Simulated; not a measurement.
# Cs2FeF6Na, r2SCAN: a self-consistent calculation at fixed positions

Program: an electronic-structure code (development build), plane waves with its own PAW datasets. The cell is strained, with displaced atoms. It was generated, and needn't be a real material.

## Input

Lengths are in Å, energies in eV and positions fractional. Keys for the starting density, mixing and convergence are left out.

```yaml
crystal:
  lattice:
    - [0.055589, 4.257986, 4.371281]
    - [4.43496, -0.099466, 4.526337]
    - [4.418441, 4.396523, -0.082947]
  atoms:
    - { symbol: Cs, position: [0.254198, 0.230202, 0.261463] }
    - { symbol: Cs, position: [0.76679, 0.731946, 0.75376] }
    - { symbol: Fe, position: [0.005024, 0.002156, 0.990601] }
    - { symbol: F, position: [0.758759, 0.235786, 0.238824] }
    - { symbol: F, position: [0.236253, 0.753504, 0.236019] }
    - { symbol: F, position: [0.216391, 0.794107, 0.775003] }
    - { symbol: F, position: [0.757043, 0.231937, 0.79192] }
    - { symbol: F, position: [0.209881, 0.217507, 0.794842] }
    - { symbol: F, position: [0.751113, 0.788016, 0.239243] }
    - { symbol: Na, position: [0.496533, 0.504793, 0.494986] }
kpoints:
  mp_grid: { grid: [4, 4, 4], shift: [0.0, 0.5, 0.0] }
magnetization:
  spin_polarized: false
scf:
  occupations: { method: fermi_dirac, width: 0.1255 }
  lower_state_search: "off"
hamiltonian:
  pseudopotentials: { kind: paw }
  xc: r2scan
basis:
  ecutwfc: 500
```

## Result

- Free energy: -22213.9692 eV per cell, -2221.3969 eV per atom (its zero depends on the PAW datasets)
- Energy extrapolated to zero smearing: -22213.8008 eV per cell
- Valence electrons: 85
- k-points at the start of the run: 32
- Spin: not polarised

Electrons near each atom are the smooth valence density's integral over a sphere (radii in Å: Cs 1.40, Fe 1.40, F 0.96, Na 1.40). The spheres may overlap, only waves up to 11 Å⁻¹ are summed, and the values aren't ionic charges.

| Atom | Electrons |
|---|---|
| Cs 1 | 6.71 |
| Cs 2 | 6.70 |
| Fe 3 | 15.86 |
| F 4 | 6.69 |
| F 5 | 6.69 |
| F 6 | 6.72 |
| F 7 | 6.70 |
| F 8 | 6.72 |
| F 9 | 6.69 |
| Na 10 | 8.27 |

Long-wave Fourier components of the smooth valence density, as the integral over the cell of the density times exp(-iG·r), in electrons:

| h k l | d, Å | Re | Im |
|---|---|---|---|
| 0 1 0 | 5.207 | 12.2 | -0.17 |
| 0 0 1 | 5.183 | 11.7 | -0.07 |
| 1 1 1 | 5.055 | 12.4 | -0.21 |
| 1 0 0 | 4.971 | 10.6 | -0.19 |
| 1 1 0 | 4.485 | 23.7 | -1.84 |
| 0 1 1 | 4.398 | 23.4 | -0.55 |
| 1 0 1 | 4.372 | 23.3 | 3.40 |
| 0 1 -1 | 3.218 | 15.0 | -3.16 |
| 1 2 1 | 3.167 | 15.1 | 2.89 |
| 1 1 2 | 3.116 | 14.4 | 1.99 |
| 1 0 -1 | 3.115 | 14.3 | -3.80 |
| 1 -1 0 | 3.086 | 13.7 | -1.01 |
| 2 1 1 | 3.050 | 13.9 | -1.34 |
| 1 2 0 | 2.745 | 1.42 | -1.12 |

This state isn't known to be the ground state. Spin polarisation was switched off, and a magnetic state may lie much lower.
